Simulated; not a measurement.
# Rh2MnSn, a composed functional: a self-consistent calculation at fixed positions

Program: an electronic-structure code (development build), plane waves with its own PAW datasets. The cell matches entry 1522970 of the Crystallography Open Database, at 1.017 times its volume per atom.

## Input

Lengths are in Å, energies in eV and positions fractional. Keys for the starting density, mixing and convergence are left out.

```yaml
crystal:
  lattice:
    - [0.0, 3.143613, 3.143613]
    - [3.143613, 0.0, 3.143613]
    - [3.143613, 3.143613, 0.0]
  atoms:
    - { symbol: Rh, position: [0.25, 0.25, 0.25], spin: 1.0 }
    - { symbol: Rh, position: [0.75, 0.75, 0.75], spin: 1.0 }
    - { symbol: Mn, position: [0.0, 0.0, 0.0], spin: 4.5 }
    - { symbol: Sn, position: [0.5, 0.5, 0.5] }
kpoints:
  mp_grid: { grid: [3, 3, 3], shift: [0, 0, 0] }
magnetization:
  spin_polarized: true
scf:
  occupations: { method: fermi_dirac }
hamiltonian:
  pseudopotentials: { kind: paw }
  xc:
    exchange: pbe
    correlation: pbe
    exx: [{ coeff: 0.367, omega: 0.573 }, { coeff: 0.072 }]
basis:
  ecutwfc: 420
```

## Result

The hybrid ran on the mesh above. Its free energy and density were then corrected to a 5×5×5 mesh, by adding the change that a PBE run showed between the two meshes.

- Free energy: -22742.6193 eV per cell, -5685.6548 eV per atom (its zero depends on the PAW datasets)
- Valence electrons: 63
- k-points at the start of the run: 4
- Spin: collinear
- Total spin moment of the cell: about 5.5 μB

Electrons near each atom are the smooth valence density's integral over a sphere (radii in Å: Rh 1.40, Mn 1.40, Sn 1.40). The spheres may overlap, only waves up to 11 Å⁻¹ are summed, and the values aren't ionic charges. The spin moments are the program's own, from other spheres that don't overlap.

| Atom | Electrons | Spin moment, μB |
|---|---|---|
| Rh 1 | 16.40 | 0.58 |
| Rh 2 | 16.40 | 0.58 |
| Mn 3 | 14.23 | 4.29 |
| Sn 4 | 12.47 | -0.06 |

Long-wave Fourier components of the smooth valence density, as its integral over the cell times exp(-iG·r), in electrons:

| h k l | d, Å | Re | Im |
|---|---|---|---|
| 0 0 1 | 3.630 | 2.03 | 0.00 |
| 0 1 0 | 3.630 | 2.03 | 0.00 |
| 1 0 0 | 3.630 | 2.03 | 0.00 |
| 1 1 1 | 3.630 | 2.03 | 0.00 |
| 0 1 1 | 3.144 | -3.26 | 0.00 |
| 1 0 1 | 3.144 | -3.26 | 0.00 |
| 1 1 0 | 3.144 | -3.26 | 0.00 |
| 0 1 -1 | 2.223 | 29.8 | 0.00 |
| 1 0 -1 | 2.223 | 29.8 | 0.00 |
| 1 1 2 | 2.223 | 29.8 | 0.00 |
| 1 2 1 | 2.223 | 29.8 | 0.00 |
| 1 -1 0 | 2.223 | 29.8 | 0.00 |
| 2 1 1 | 2.223 | 29.8 | 0.00 |
| 0 1 2 | 1.896 | 2.30 | 0.00 |

This state isn't known to be the ground state.
